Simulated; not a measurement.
# Zn12P8, PBE: a self-consistent calculation at fixed positions

Program: an electronic-structure code (development build), plane waves with its own PAW datasets. The cell is a slab in vacuum. It was generated, and needn't be a real material.

## Input

Lengths are in Å, energies in eV and positions fractional. Keys for the starting density, mixing and convergence are left out.

```yaml
crystal:
  lattice:
    - [5.726018, 0.0, 0.0]
    - [0.007812, -5.7373, 0.0]
    - [0.0, 0.0, 23.887558]
  atoms:
    - { symbol: Zn, position: [0.00044, 0.486775, 0.147512] }
    - { symbol: Zn, position: [0.997032, 0.467146, 0.38723] }
    - { symbol: Zn, position: [0.997458, 0.988643, 0.150946] }
    - { symbol: Zn, position: [0.003561, 0.981538, 0.387514] }
    - { symbol: Zn, position: [0.499092, 0.497267, 0.029468] }
    - { symbol: Zn, position: [0.503606, 0.478723, 0.270161] }
    - { symbol: Zn, position: [0.002935, 0.504218, 0.029118] }
    - { symbol: Zn, position: [0.99529, 0.48752, 0.269214] }
    - { symbol: Zn, position: [0.501832, 0.997056, 0.030445] }
    - { symbol: Zn, position: [0.495076, 0.981733, 0.2686] }
    - { symbol: Zn, position: [0.495525, 0.992061, 0.148315] }
    - { symbol: Zn, position: [0.493731, 0.972846, 0.385924] }
    - { symbol: P, position: [0.249189, 0.24674, 0.086315] }
    - { symbol: P, position: [0.251758, 0.229543, 0.330206] }
    - { symbol: P, position: [0.254092, 0.735414, 0.20796] }
    - { symbol: P, position: [0.237426, 0.725152, 0.446433] }
    - { symbol: P, position: [0.753819, 0.228615, 0.208475] }
    - { symbol: P, position: [0.745457, 0.224743, 0.449027] }
    - { symbol: P, position: [0.747907, 0.739047, 0.08979] }
    - { symbol: P, position: [0.748587, 0.726211, 0.327528] }
kpoints:
  mp_grid: { grid: [3, 3, 1], shift: [0.0, 0.5, 0.0] }
magnetization:
  spin_polarized: false
scf:
  occupations: { method: fermi_dirac }
  lower_state_search: "off"
hamiltonian:
  pseudopotentials: { kind: paw }
  xc: pbe
basis:
  ecutwfc: 420
```

## Result

- Free energy: -45869.4876 eV per cell, -2293.4744 eV per atom (its zero depends on the PAW datasets)
- Energy extrapolated to zero smearing: -45869.3371 eV per cell
- Valence electrons: 184
- k-points at the start of the run: 5
- Spin: not polarised

Electrons near each atom are the smooth valence density's integral over a sphere (radii in Å: Zn 1.40, P 1.39). The spheres may overlap, only waves up to 11 Å⁻¹ are summed, and the values aren't ionic charges.

| Atom | Electrons |
|---|---|
| Zn 1 | 11.29 |
| Zn 2 | 11.32 |
| Zn 3 | 11.29 |
| Zn 4 | 11.33 |
| Zn 5 | 11.09 |
| Zn 6 | 11.28 |
| Zn 7 | 11.05 |
| Zn 8 | 11.27 |
| Zn 9 | 11.05 |
| Zn 10 | 11.29 |
| Zn 11 | 11.29 |
| Zn 12 | 11.30 |
| P 13 | 4.55 |
| P 14 | 4.58 |
| P 15 | 4.56 |
| P 16 | 4.14 |
| P 17 | 4.58 |
| P 18 | 4.10 |
| P 19 | 4.56 |
| P 20 | 4.58 |

Long-wave Fourier components of the smooth valence density, as its integral over the cell times exp(-iG·r), in electrons:

| h k l | d, Å | Re | Im |
|---|---|---|---|
| 0 0 1 | 23.888 | 21.8 | -121 |
| 0 0 2 | 11.944 | -8.12 | -2.72 |
| 0 0 3 | 7.963 | 23.6 | -35.0 |
| 0 0 4 | 5.972 | -7.12 | -8.38 |
| 0 1 0 | 5.737 | -0.03 | 0.55 |
| 1 0 0 | 5.726 | 0.08 | -0.52 |
| 0 1 1 | 5.579 | -10.9 | -3.20 |
| 0 1 -1 | 5.579 | -11.1 | 3.29 |
| 1 0 1 | 5.568 | -11.3 | -2.77 |
| 1 0 -1 | 5.568 | -11.0 | 2.88 |
| 0 1 2 | 5.172 | -1.91 | 2.35 |
| 0 1 -2 | 5.172 | -1.86 | -0.57 |
| 1 0 2 | 5.163 | -0.45 | 1.32 |
| 1 0 -2 | 5.163 | -1.24 | -2.43 |

This state isn't known to be the ground state.
